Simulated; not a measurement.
# S8Cl8Nb4, r2SCAN: a self-consistent calculation at fixed positions

Program: an electronic-structure code (development build), plane waves with its own PAW datasets. The cell is strained, with displaced atoms. It was generated, and needn't be a real material.

## Input

Lengths are in Å, energies in eV and positions fractional. Keys for the starting density, mixing and convergence are left out.

```yaml
crystal:
  lattice:
    - [-6.75754, -0.006148, 3.160311]
    - [-0.385441, -5.634545, 3.165773]
    - [5.601138, 5.616009, 6.293146]
  atoms:
    - { symbol: S, position: [0.252199, 0.594916, 0.583253] }
    - { symbol: S, position: [0.758883, 0.092242, 0.088167] }
    - { symbol: S, position: [0.237288, 0.91027, 0.914476] }
    - { symbol: S, position: [0.731641, 0.425882, 0.4169] }
    - { symbol: Cl, position: [0.102602, 0.91551, 0.338691] }
    - { symbol: Cl, position: [0.590218, 0.422654, 0.83358] }
    - { symbol: Cl, position: [0.109215, 0.456228, 0.87803] }
    - { symbol: Cl, position: [0.614758, 0.959923, 0.374082] }
    - { symbol: Cl, position: [0.409148, 0.588701, 0.169751] }
    - { symbol: Cl, position: [0.906449, 0.092452, 0.668789] }
    - { symbol: Cl, position: [0.392819, 0.034255, 0.622196] }
    - { symbol: Cl, position: [0.889483, 0.555026, 0.128343] }
    - { symbol: Nb, position: [0.060472, 0.803153, 0.06036] }
    - { symbol: Nb, position: [0.568914, 0.296324, 0.554074] }
    - { symbol: Nb, position: [0.428261, 0.68971, 0.433445] }
    - { symbol: Nb, position: [0.920862, 0.195838, 0.939871] }
    - { symbol: S, position: [0.253807, 0.41139, 0.402177] }
    - { symbol: S, position: [0.748066, 0.898616, 0.900077] }
    - { symbol: S, position: [0.245159, 0.092603, 0.09388] }
    - { symbol: S, position: [0.730443, 0.597417, 0.597829] }
kpoints:
  mp_grid: { grid: [3, 3, 2], shift: [0.0, 0.5, 0.0] }
magnetization:
  spin_polarized: false
scf:
  occupations: { method: fermi_dirac }
  lower_state_search: "off"
hamiltonian:
  pseudopotentials: { kind: paw }
  xc: r2scan
basis:
  ecutwfc: 500
```

## Result

- Free energy: -34193.1001 eV per cell, -1709.6550 eV per atom (its zero depends on the PAW datasets)
- Energy extrapolated to zero smearing: -34193.0999 eV per cell
- Valence electrons: 156
- k-points at the start of the run: 10
- Spin: not polarised

Electrons near each atom are the smooth valence density's integral over a sphere (radii in Å: S 1.32, Cl 1.28, Nb 1.40). The spheres may overlap, only waves up to 11 Å⁻¹ are summed, and the values aren't ionic charges.

| Atom | Electrons |
|---|---|
| S 1 | 5.55 |
| S 2 | 5.51 |
| S 3 | 5.59 |
| S 4 | 5.69 |
| Cl 5 | 6.24 |
| Cl 6 | 6.21 |
| Cl 7 | 6.23 |
| Cl 8 | 6.24 |
| Cl 9 | 6.23 |
| Cl 10 | 6.23 |
| Cl 11 | 6.23 |
| Cl 12 | 6.24 |
| Nb 13 | 11.25 |
| Nb 14 | 11.28 |
| Nb 15 | 11.39 |
| Nb 16 | 11.23 |
| S 17 | 5.65 |
| S 18 | 5.49 |
| S 19 | 5.60 |
| S 20 | 5.68 |

Long-wave Fourier components of the smooth valence density, as the integral over the cell of the density times exp(-iG·r), in electrons:

| h k l | d, Å | Re | Im |
|---|---|---|---|
| 0 0 1 | 9.708 | -0.38 | -0.99 |
| 1 0 0 | 7.063 | -0.92 | 0.86 |
| 1 0 -1 | 6.324 | 50.2 | 0.64 |
| 0 1 0 | 6.169 | -0.24 | 1.37 |
| 0 1 -1 | 5.628 | -4.67 | -0.43 |
| 1 1 -1 | 5.290 | -1.58 | 0.41 |
| 1 1 0 | 5.263 | 31.2 | 0.65 |
| 1 0 1 | 5.248 | 30.2 | 1.61 |
| 0 1 1 | 4.867 | 29.5 | 0.88 |
| 0 0 2 | 4.854 | 31.9 | 1.51 |
| 1 0 -2 | 4.420 | -0.50 | 1.37 |
| 1 -1 0 | 4.205 | -3.95 | 0.03 |
| 1 1 -2 | 4.204 | 1.31 | 0.13 |
| 1 1 1 | 4.163 | 0.05 | -0.02 |

This state isn't known to be the ground state.
